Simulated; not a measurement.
# Sr2F12Pb2, a composed functional: a self-consistent calculation at fixed positions

Program: an electronic-structure code (development build), plane waves with its own PAW datasets. The cell is a slab in vacuum. It was generated, and needn't be a real material.

## Input

Lengths are in Å, energies in eV and positions fractional. Keys for the starting density, mixing and convergence are left out.

```yaml
crystal:
  lattice:
    - [5.349627, 0.0, 0.0]
    - [-0.171334, 8.278403, 0.0]
    - [0.0, 0.0, 13.549975]
  atoms:
    - { symbol: Sr, position: [0.00405, 0.980489, 0.135687] }
    - { symbol: Sr, position: [0.993369, 0.488542, 0.136604] }
    - { symbol: F, position: [0.183028, 0.243017, 0.215231] }
    - { symbol: F, position: [0.190758, 0.746841, 0.051498] }
    - { symbol: F, position: [0.82447, 0.251374, 0.055606] }
    - { symbol: F, position: [0.809645, 0.754431, 0.21751] }
    - { symbol: F, position: [0.79447, 0.743748, 0.056073] }
    - { symbol: F, position: [0.795537, 0.232535, 0.206089] }
    - { symbol: F, position: [0.211729, 0.744781, 0.212867] }
    - { symbol: F, position: [0.21736, 0.242509, 0.061829] }
    - { symbol: F, position: [0.523977, 0.494603, 0.136065] }
    - { symbol: F, position: [0.041563, 0.996062, 0.341016] }
    - { symbol: F, position: [0.516452, 0.983997, 0.339876] }
    - { symbol: F, position: [0.51453, 0.478225, 0.331397] }
    - { symbol: Pb, position: [0.511054, 0.251134, 0.335155] }
    - { symbol: Pb, position: [0.488401, 0.720011, 0.341324] }
kpoints:
  mp_grid: { grid: [4, 2, 1], shift: [0.0, 0.5, 0.0] }
magnetization:
  spin_polarized: false
scf:
  occupations: { method: fermi_dirac }
  lower_state_search: "off"
hamiltonian:
  pseudopotentials: { kind: paw }
  xc: { exchange: { slater: 0.82, rpbe: 0.18 }, correlation: pbe }
basis:
  ecutwfc: 420
```

## Result

- Free energy: -39480.4167 eV per cell, -2467.5260 eV per atom (its zero depends on the PAW datasets)
- Energy extrapolated to zero smearing: -39480.0954 eV per cell
- Valence electrons: 132
- k-points at the start of the run: 4
- Spin: not polarised

Electrons near each atom are the smooth valence density's integral over a sphere (radii in Å: Sr 1.40, F 0.96, Pb 1.40). The spheres may overlap, only waves up to 11 Å⁻¹ are summed, and the values aren't ionic charges.

| Atom | Electrons |
|---|---|
| Sr 1 | 8.02 |
| Sr 2 | 8.02 |
| F 3 | 6.58 |
| F 4 | 6.48 |
| F 5 | 6.49 |
| F 6 | 6.59 |
| F 7 | 6.47 |
| F 8 | 6.59 |
| F 9 | 6.60 |
| F 10 | 6.46 |
| F 11 | 6.52 |
| F 12 | 6.50 |
| F 13 | 6.64 |
| F 14 | 6.84 |
| Pb 15 | 12.14 |
| Pb 16 | 11.99 |

Long-wave Fourier components of the smooth valence density, as the integral over the cell of the density times exp(-iG·r), in electrons:

| h k l | d, Å | Re | Im |
|---|---|---|---|
| 0 0 1 | 13.550 | 24.7 | -96.6 |
| 0 1 0 | 8.278 | -1.36 | 0.04 |
| 0 1 1 | 7.064 | -7.98 | 0.14 |
| 0 1 -1 | 7.064 | -6.83 | -0.89 |
| 0 0 2 | 6.775 | -26.7 | -13.1 |
| 1 0 0 | 5.348 | -3.38 | 0.29 |
| 0 1 2 | 5.243 | -2.54 | 11.9 |
| 0 1 -2 | 5.243 | 0.03 | -9.80 |
| 1 0 1 | 4.975 | 29.2 | 7.71 |
| 1 0 -1 | 4.975 | 28.6 | -5.91 |
| 1 -1 0 | 4.535 | 13.5 | -3.02 |
| 0 0 3 | 4.517 | 18.5 | -16.6 |
| 1 1 0 | 4.451 | 16.1 | -2.04 |
| 1 -1 1 | 4.301 | -1.47 | -11.4 |

This state isn't known to be the ground state.
